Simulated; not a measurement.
# Ge2HfTmS2, PBE: a self-consistent calculation at fixed positions

Program: an electronic-structure code (development build), plane waves with its own PAW datasets. The cell is a crystal's, with a point defect. It was generated, and needn't be a real material.

## Input

Lengths are in Å, energies in eV and positions fractional. Keys for the starting density, mixing and convergence are left out.

```yaml
crystal:
  lattice:
    - [3.724821, 0.060049, -0.034712]
    - [0.060049, 3.779715, -0.023899]
    - [-0.076347, -0.052564, 8.300431]
  atoms:
    - { symbol: Ge, position: [0.971562, 0.988102, 0.007117] }
    - { symbol: Ge, position: [0.53728, 0.515741, 0.981515] }
    - { symbol: Hf, position: [0.983597, 0.53139, 0.270341] }
    - { symbol: Tm, position: [0.512524, 0.99766, 0.73123] }
    - { symbol: S, position: [0.942581, 0.462719, 0.617555] }
    - { symbol: S, position: [0.535962, 0.972183, 0.359772] }
kpoints:
  mp_grid: { grid: [5, 5, 2], shift: [0.0, 0.5, 0.5] }
magnetization:
  spin_polarized: false
scf:
  occupations: { method: fermi_dirac }
  lower_state_search: "off"
hamiltonian:
  pseudopotentials: { kind: paw }
  xc: pbe
basis:
  ecutwfc: 420
```

## Result

- Free energy: -39032.3964 eV per cell, -6505.3994 eV per atom (its zero depends on the PAW datasets)
- Energy extrapolated to zero smearing: -39032.1929 eV per cell
- Valence electrons: 89
- k-points at the start of the run: 25
- Spin: not polarised

Electrons near each atom are the smooth valence density's integral over a sphere (radii in Å: Ge 1.40, Hf 1.40, Tm 1.40, S 1.32). The spheres may overlap, only waves up to 11 Å⁻¹ are summed, and the values aren't ionic charges.

| Atom | Electrons |
|---|---|
| Ge 1 | 13.14 |
| Ge 2 | 13.13 |
| Hf 3 | 23.83 |
| Tm 4 | 20.99 |
| S 5 | 5.38 |
| S 6 | 5.40 |

Long-wave Fourier components of the smooth valence density, as its integral over the cell times exp(-iG·r), in electrons:

| h k l | d, Å | Re | Im |
|---|---|---|---|
| 0 0 1 | 8.299 | 13.2 | -2.26 |
| 0 0 2 | 4.149 | -15.9 | 2.32 |
| 0 1 0 | 3.778 | -1.59 | 5.84 |
| 1 0 0 | 3.723 | 1.96 | 9.97 |
| 0 1 -1 | 3.454 | -3.57 | -27.3 |
| 0 1 1 | 3.423 | 5.08 | 30.2 |
| 1 0 -1 | 3.420 | -0.67 | 34.9 |
| 1 0 1 | 3.374 | -0.26 | -29.7 |
| 0 1 -2 | 2.811 | 2.49 | 4.05 |
| 1 0 -2 | 2.796 | -0.10 | 0.61 |
| 0 1 2 | 2.777 | -1.32 | -7.93 |
| 0 0 3 | 2.766 | 32.1 | 3.81 |
| 1 0 2 | 2.746 | -0.48 | 1.26 |
| 1 1 0 | 2.695 | -17.3 | 0.66 |

This state isn't known to be the ground state.
